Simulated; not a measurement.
# F11NaZr2Ag, r2SCAN: a self-consistent calculation at fixed positions

Program: an electronic-structure code (development build), plane waves with its own PAW datasets. The cell is strained, with displaced atoms. It was generated, and needn't be a real material.

## Input

Lengths are in Å, energies in eV and positions fractional. Keys for the starting density, mixing and convergence are left out.

```yaml
crystal:
  lattice:
    - [7.864749, 0.050871, 0.103079]
    - [-0.624926, 5.797124, -0.017494]
    - [-2.105469, -1.952272, 5.168293]
  atoms:
    - { symbol: F, position: [0.320915, 0.712473, 0.577528] }
    - { symbol: F, position: [0.622699, 0.309634, 0.405267] }
    - { symbol: F, position: [0.960057, 0.32499, 0.320565] }
    - { symbol: F, position: [0.986006, 0.695278, 0.648626] }
    - { symbol: Na, position: [0.970628, 0.010023, 0.950411] }
    - { symbol: F, position: [0.478953, 0.499438, 0.994529] }
    - { symbol: F, position: [0.273256, 0.214902, 0.538423] }
    - { symbol: F, position: [0.716548, 0.807084, 0.513011] }
    - { symbol: Zr, position: [0.206622, 0.499932, 0.722651] }
    - { symbol: Zr, position: [0.770281, 0.471372, 0.267612] }
    - { symbol: F, position: [0.106138, 0.259724, 0.80583] }
    - { symbol: F, position: [0.85327, 0.708344, 0.129432] }
    - { symbol: F, position: [0.728537, 0.200743, 0.928173] }
    - { symbol: F, position: [0.285936, 0.862011, 0.059832] }
    - { symbol: Ag, position: [0.491305, 0.981247, 0.468369] }
kpoints:
  mp_grid: { grid: [3, 4, 4], shift: [0.0, 0.0, 0.5] }
magnetization:
  spin_polarized: false
scf:
  occupations: { method: fermi_dirac }
  lower_state_search: "off"
hamiltonian:
  pseudopotentials: { kind: paw }
  xc: r2scan
basis:
  ecutwfc: 500
```

## Result

- Free energy: -26405.5413 eV per cell, -1760.3694 eV per atom (its zero depends on the PAW datasets)
- Energy extrapolated to zero smearing: -26405.4403 eV per cell
- Valence electrons: 129
- k-points at the start of the run: 24
- Spin: not polarised

Electrons near each atom are the smooth valence density's integral over a sphere (radii in Å: F 0.96, Na 1.40, Zr 1.40, Ag 1.40). The spheres may overlap, only waves up to 11 Å⁻¹ are summed, and the values aren't ionic charges.

| Atom | Electrons |
|---|---|
| F 1 | 6.74 |
| F 2 | 6.77 |
| F 3 | 6.91 |
| F 4 | 6.78 |
| Na 5 | 8.32 |
| F 6 | 6.73 |
| F 7 | 6.77 |
| F 8 | 6.70 |
| Zr 9 | 10.56 |
| Zr 10 | 10.79 |
| F 11 | 6.84 |
| F 12 | 6.75 |
| F 13 | 6.75 |
| F 14 | 6.68 |
| Ag 15 | 17.67 |

Long-wave Fourier components of the smooth valence density, as its integral over the cell times exp(-iG·r), in electrons:

| h k l | d, Å | Re | Im |
|---|---|---|---|
| 1 0 0 | 7.188 | -1.93 | 2.12 |
| 0 1 0 | 5.432 | -1.46 | -1.17 |
| 1 0 -1 | 5.326 | -5.77 | -4.82 |
| 0 0 1 | 5.192 | -16.2 | 2.11 |
| 1 -1 0 | 4.897 | -13.0 | -0.11 |
| 0 1 -1 | 4.658 | -4.33 | -3.83 |
| 1 1 -1 | 4.233 | 56.1 | -1.86 |
| 1 1 0 | 3.928 | -7.56 | -4.29 |
| 2 0 -1 | 3.723 | -14.5 | 7.19 |
| 1 -1 1 | 3.650 | -0.62 | 8.03 |
| 2 0 0 | 3.594 | -1.30 | 6.74 |
| 1 0 1 | 3.589 | 39.5 | 11.8 |
| 1 -1 -1 | 3.482 | 36.4 | -8.72 |
| 2 -1 0 | 3.367 | 33.1 | 4.78 |

This state isn't known to be the ground state.
